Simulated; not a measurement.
# O4Hg2Cs4, r2SCAN: a self-consistent calculation at fixed positions

Program: an electronic-structure code (development build), plane waves with its own PAW datasets. The cell is a slab in vacuum. It was generated, and needn't be a real material.

## Input

Lengths are in Å, energies in eV and positions fractional. Keys for the starting density, mixing and convergence are left out.

```yaml
crystal:
  lattice:
    - [4.146868, 0.0, 0.0]
    - [-2.473428, 7.259927, 0.0]
    - [0.0, 0.0, 24.72149588]
  atoms:
    - { symbol: O, position: [0.197092, 0.438487, 0.46571646] }
    - { symbol: O, position: [0.350699, 0.66534, 0.63506941] }
    - { symbol: O, position: [0.86109, 0.749036, 0.34383033] }
    - { symbol: O, position: [0.964396, 0.953717, 0.51558471] }
    - { symbol: Hg, position: [0.1313, 0.199778, 0.48800417] }
    - { symbol: Hg, position: [0.224172, 0.415232, 0.65616967] }
    - { symbol: Cs, position: [0.401008, 0.811981, 0.42515978] }
    - { symbol: Cs, position: [0.5576, 0.010983, 0.6010835] }
    - { symbol: Cs, position: [0.695174, 0.379237, 0.37726073] }
    - { symbol: Cs, position: [0.814122, 0.58123, 0.54673852] }
kpoints:
  mp_grid: { grid: [5, 3, 1], shift: [0.0, 0.5, 0.0] }
magnetization:
  spin_polarized: false
scf:
  occupations: { method: gaussian, width: 0.0534 }
  lower_state_search: "off"
hamiltonian:
  pseudopotentials: { kind: paw }
  xc: r2scan
efield:
  axis: 3
  dipole_correction: true
  amplitude: 0.288
basis:
  ecutwfc: 500
```

## Result

- Free energy: -52669.0980 eV per cell, -5266.9098 eV per atom (its zero depends on the PAW datasets)
- Energy extrapolated to zero smearing: -52669.0769 eV per cell
- Valence electrons: 100
- k-points at the start of the run: 8
- Spin: not polarised

Electrons near each atom are the smooth valence density's integral over a sphere (radii in Å: O 0.95, Hg 1.40, Cs 1.40). The spheres may overlap, only waves up to 11 Å⁻¹ are summed, and the values aren't ionic charges.

| Atom | Electrons |
|---|---|
| O 1 | 5.71 |
| O 2 | 5.61 |
| O 3 | 5.37 |
| O 4 | 5.66 |
| Hg 5 | 19.19 |
| Hg 6 | 18.76 |
| Cs 7 | 6.70 |
| Cs 8 | 6.71 |
| Cs 9 | 6.70 |
| Cs 10 | 6.72 |

Long-wave Fourier components of the smooth valence density, as its integral over the cell times exp(-iG·r), in electrons:

| h k l | d, Å | Re | Im |
|---|---|---|---|
| 0 0 1 | 24.721 | -79.6 | 11.4 |
| 0 0 2 | 12.361 | 34.5 | -11.5 |
| 0 0 3 | 8.241 | 2.00 | -0.18 |
| 0 1 0 | 7.260 | -14.4 | -11.0 |
| 0 1 1 | 6.966 | 12.1 | 1.51 |
| 0 1 -1 | 6.966 | 0.42 | 19.8 |
| 0 1 2 | 6.260 | 6.47 | -1.87 |
| 0 1 -2 | 6.260 | 14.7 | -18.9 |
| 0 0 4 | 6.180 | -7.80 | 14.0 |
| 0 1 3 | 5.447 | -25.7 | 13.1 |
| 0 1 -3 | 5.447 | -16.1 | 9.58 |
| 0 0 5 | 4.944 | -11.2 | -18.9 |
| 0 1 4 | 4.706 | 29.0 | -25.5 |
| 0 1 -4 | 4.706 | 2.95 | -1.64 |

This state isn't known to be the ground state.
